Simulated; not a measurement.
# F5CaYRb2, r2SCAN: a self-consistent calculation at fixed positions

Program: an electronic-structure code (development build), plane waves with its own PAW datasets. The cell is a crystal's, with a point defect. It was generated, and needn't be a real material.

## Input

Lengths are in Å, energies in eV and positions fractional. Keys for the starting density, mixing and convergence are left out.

```yaml
crystal:
  lattice:
    - [-0.00111, 4.426857, 4.416529]
    - [4.462331, -0.000583, 4.416002]
    - [4.444388, 4.408387, 0.01736]
  atoms:
    - { symbol: F, position: [0.768938, 0.253713, 0.244329] }
    - { symbol: F, position: [0.249085, 0.758464, 0.262247] }
    - { symbol: F, position: [0.76674, 0.219247, 0.759719] }
    - { symbol: F, position: [0.236384, 0.256049, 0.766766] }
    - { symbol: F, position: [0.776663, 0.740564, 0.229827] }
    - { symbol: Ca, position: [0.515228, 0.495328, 0.488463] }
    - { symbol: "Y", position: [0.015868, 0.983457, 0.017953] }
    - { symbol: Rb, position: [0.23917, 0.226864, 0.258378] }
    - { symbol: Rb, position: [0.753459, 0.746152, 0.728792] }
kpoints:
  mp_grid: { grid: [4, 4, 4], shift: [0.0, 0.5, 0.5] }
magnetization:
  spin_polarized: false
scf:
  occupations: { method: fermi_dirac, width: 0.0467 }
  lower_state_search: "off"
hamiltonian:
  pseudopotentials: { kind: paw }
  xc: r2scan
basis:
  ecutwfc: 500
```

## Result

- Free energy: -16300.5951 eV per cell, -1811.1772 eV per atom (its zero depends on the PAW datasets)
- Energy extrapolated to zero smearing: -16300.5951 eV per cell
- Valence electrons: 74
- k-points at the start of the run: 32
- Spin: not polarised

Electrons near each atom are the smooth valence density's integral over a sphere (radii in Å: F 0.96, Ca 1.40, Y 1.40, Rb 1.40). The spheres may overlap, only waves up to 11 Å⁻¹ are summed, and the values aren't ionic charges.

| Atom | Electrons |
|---|---|
| F 1 | 6.77 |
| F 2 | 6.78 |
| F 3 | 6.74 |
| F 4 | 6.75 |
| F 5 | 6.77 |
| Ca 6 | 8.61 |
| Y 7 | 9.01 |
| Rb 8 | 7.48 |
| Rb 9 | 7.48 |

Long-wave Fourier components of the smooth valence density, as its integral over the cell times exp(-iG·r), in electrons:

| h k l | d, Å | Re | Im |
|---|---|---|---|
| 1 0 0 | 5.119 | 3.92 | 5.99 |
| 0 1 0 | 5.118 | 1.80 | -5.46 |
| 1 1 1 | 5.117 | -2.11 | -6.99 |
| 0 0 1 | 5.090 | 0.66 | -7.58 |
| 0 1 1 | 4.454 | 20.9 | -0.61 |
| 1 0 1 | 4.418 | 9.13 | -1.94 |
| 1 1 0 | 4.407 | 9.26 | -2.05 |
| 1 -1 0 | 3.143 | 14.2 | -1.06 |
| 1 2 1 | 3.139 | 13.9 | 3.36 |
| 1 1 2 | 3.130 | 13.9 | 2.60 |
| 1 0 -1 | 3.127 | 14.4 | 0.62 |
| 2 1 1 | 3.127 | 2.91 | 0.25 |
| 0 1 -1 | 3.114 | 3.14 | -0.59 |
| 0 2 1 | 2.686 | -0.21 | 4.82 |

This state isn't known to be the ground state.
